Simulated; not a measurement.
# O4S2Sc4, r2SCAN: a self-consistent calculation at fixed positions

Program: an electronic-structure code (development build), plane waves with its own PAW datasets. The cell is strained, with displaced atoms. It was generated, and needn't be a real material.

## Input

Lengths are in Å, energies in eV and positions fractional. Keys for the starting density, mixing and convergence are left out.

```yaml
crystal:
  lattice:
    - [1.726414, 2.991414, 0.002205]
    - [-1.7127, 2.983496, 0.004574]
    - [-0.008427, 0.013922, 12.217608]
  atoms:
    - { symbol: O, position: [0.338486, 0.317721, 0.067404] }
    - { symbol: O, position: [0.668382, 0.670327, 0.564135] }
    - { symbol: O, position: [0.337405, 0.327119, 0.435259] }
    - { symbol: O, position: [0.667357, 0.65884, 0.932467] }
    - { symbol: S, position: [0.007973, 0.001733, 0.250615] }
    - { symbol: S, position: [0.983527, 0.00689, 0.748364] }
    - { symbol: Sc, position: [0.339569, 0.327088, 0.893897] }
    - { symbol: Sc, position: [0.663336, 0.666957, 0.393863] }
    - { symbol: Sc, position: [0.333463, 0.334965, 0.609247] }
    - { symbol: Sc, position: [0.648739, 0.684054, 0.106605] }
kpoints:
  mp_grid: { grid: [6, 6, 2], shift: [0.0, 0.5, 0.5] }
magnetization:
  spin_polarized: false
scf:
  occupations: { method: cold, width: 0.1161 }
  lower_state_search: "off"
hamiltonian:
  pseudopotentials: { kind: paw }
  xc: r2scan
basis:
  ecutwfc: 500
```

## Result

- Free energy: -12670.8810 eV per cell, -1267.0881 eV per atom (its zero depends on the PAW datasets)
- Energy extrapolated to zero smearing: -12670.8810 eV per cell
- Valence electrons: 80
- k-points at the start of the run: 36
- Spin: not polarised

Electrons near each atom are the smooth valence density's integral over a sphere (radii in Å: O 0.95, S 1.32, Sc 1.40). The spheres may overlap, only waves up to 11 Å⁻¹ are summed, and the values aren't ionic charges.

| Atom | Electrons |
|---|---|
| O 1 | 5.85 |
| O 2 | 5.84 |
| O 3 | 5.84 |
| O 4 | 5.85 |
| S 5 | 5.58 |
| S 6 | 5.59 |
| Sc 7 | 10.07 |
| Sc 8 | 10.08 |
| Sc 9 | 10.04 |
| Sc 10 | 10.10 |

Long-wave Fourier components of the smooth valence density, as the integral over the cell of the density times exp(-iG·r), in electrons:

| h k l | d, Å | Re | Im |
|---|---|---|---|
| 0 0 1 | 12.218 | -0.08 | 0.11 |
| 0 0 2 | 6.109 | 13.5 | -0.12 |
| 0 0 3 | 4.072 | -0.06 | -0.19 |
| 0 0 4 | 3.054 | -18.9 | 0.60 |
| 1 1 0 | 2.987 | -16.5 | -0.25 |
| 1 0 0 | 2.986 | -17.5 | 0.00 |
| 0 1 0 | 2.975 | -15.2 | -0.28 |
| 1 1 1 | 2.904 | -7.47 | -0.12 |
| 1 0 -1 | 2.901 | -6.87 | -0.60 |
| 1 0 1 | 2.901 | 5.64 | 0.14 |
| 1 1 -1 | 2.900 | 7.36 | -0.27 |
| 0 1 1 | 2.892 | 7.78 | -0.81 |
| 0 1 -1 | 2.889 | -6.58 | 0.35 |
| 1 1 2 | 2.686 | -12.5 | 0.05 |

This state isn't known to be the ground state.
